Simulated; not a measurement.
# LaO6N3, PBE: a self-consistent calculation at fixed positions

Program: an electronic-structure code (development build), plane waves with its own PAW datasets. The cell is strained, with displaced atoms. It was generated, and needn't be a real material.

## Input

Lengths are in Å, energies in eV and positions fractional. Keys for the starting density, mixing and convergence are left out.

```yaml
crystal:
  lattice:
    - [5.48834, 3.152928, 1.507776]
    - [-5.4703, 3.199703, 1.332517]
    - [0.049528, -6.281215, 1.259726]
  atoms:
    - { symbol: La, position: [0.25191, 0.261932, 0.253076] }
    - { symbol: O, position: [0.575105, 0.164923, 0.165523] }
    - { symbol: O, position: [0.173608, 0.573732, 0.174651] }
    - { symbol: O, position: [0.14144, 0.13852, 0.565108] }
    - { symbol: O, position: [0.608698, 0.86922, 0.860714] }
    - { symbol: O, position: [0.858996, 0.612503, 0.856325] }
    - { symbol: O, position: [0.869879, 0.861462, 0.61405] }
    - { symbol: "N", position: [0.471238, 0.916481, 0.905032] }
    - { symbol: "N", position: [0.84028, 0.384301, 0.856956] }
    - { symbol: "N", position: [0.906801, 0.895227, 0.444663] }
kpoints:
  mp_grid: { grid: [5, 5, 5], shift: [0.5, 0.5, 0.0] }
magnetization:
  spin_polarized: false
scf:
  occupations: { method: gaussian, width: 0.1438 }
  lower_state_search: "off"
hamiltonian:
  pseudopotentials: { kind: paw }
  xc: pbe
basis:
  ecutwfc: 420
```

## Result

- Free energy: -10798.3484 eV per cell, -1079.8348 eV per atom (its zero depends on the PAW datasets)
- Energy extrapolated to zero smearing: -10798.3322 eV per cell
- Valence electrons: 62
- k-points at the start of the run: 63
- Spin: not polarised

Electrons near each atom are the smooth valence density's integral over a sphere (radii in Å: La 1.40, O 0.95, N 1.02). The spheres may overlap, only waves up to 11 Å⁻¹ are summed, and the values aren't ionic charges.

| Atom | Electrons |
|---|---|
| La 1 | 8.11 |
| O 2 | 5.96 |
| O 3 | 5.61 |
| O 4 | 6.23 |
| O 5 | 6.20 |
| O 6 | 5.68 |
| O 7 | 5.94 |
| N 8 | 6.42 |
| N 9 | 4.91 |
| N 10 | 6.39 |

Long-wave Fourier components of the smooth valence density, as its integral over the cell times exp(-iG·r), in electrons:

| h k l | d, Å | Re | Im |
|---|---|---|---|
| 0 1 -1 | 5.485 | 5.44 | -2.44 |
| 1 -1 0 | 5.477 | 5.31 | 0.24 |
| 1 0 -1 | 5.440 | 5.00 | 0.65 |
| 1 0 0 | 3.822 | 4.95 | 3.50 |
| 0 1 0 | 3.748 | 6.74 | 1.18 |
| 0 0 1 | 3.712 | 4.33 | 2.41 |
| 1 -2 1 | 3.172 | -10.3 | 3.87 |
| 1 1 -2 | 3.151 | -7.80 | 3.29 |
| 1 1 -1 | 3.150 | -19.6 | 1.46 |
| 2 -1 -1 | 3.147 | -10.0 | -3.90 |
| 1 -1 1 | 3.122 | -17.4 | 2.21 |
| 1 -1 -1 | 3.026 | -18.6 | -0.57 |
| 2 0 -1 | 2.753 | 10.2 | -5.79 |
| 2 -1 0 | 2.748 | 15.8 | -6.69 |

This state isn't known to be the ground state.
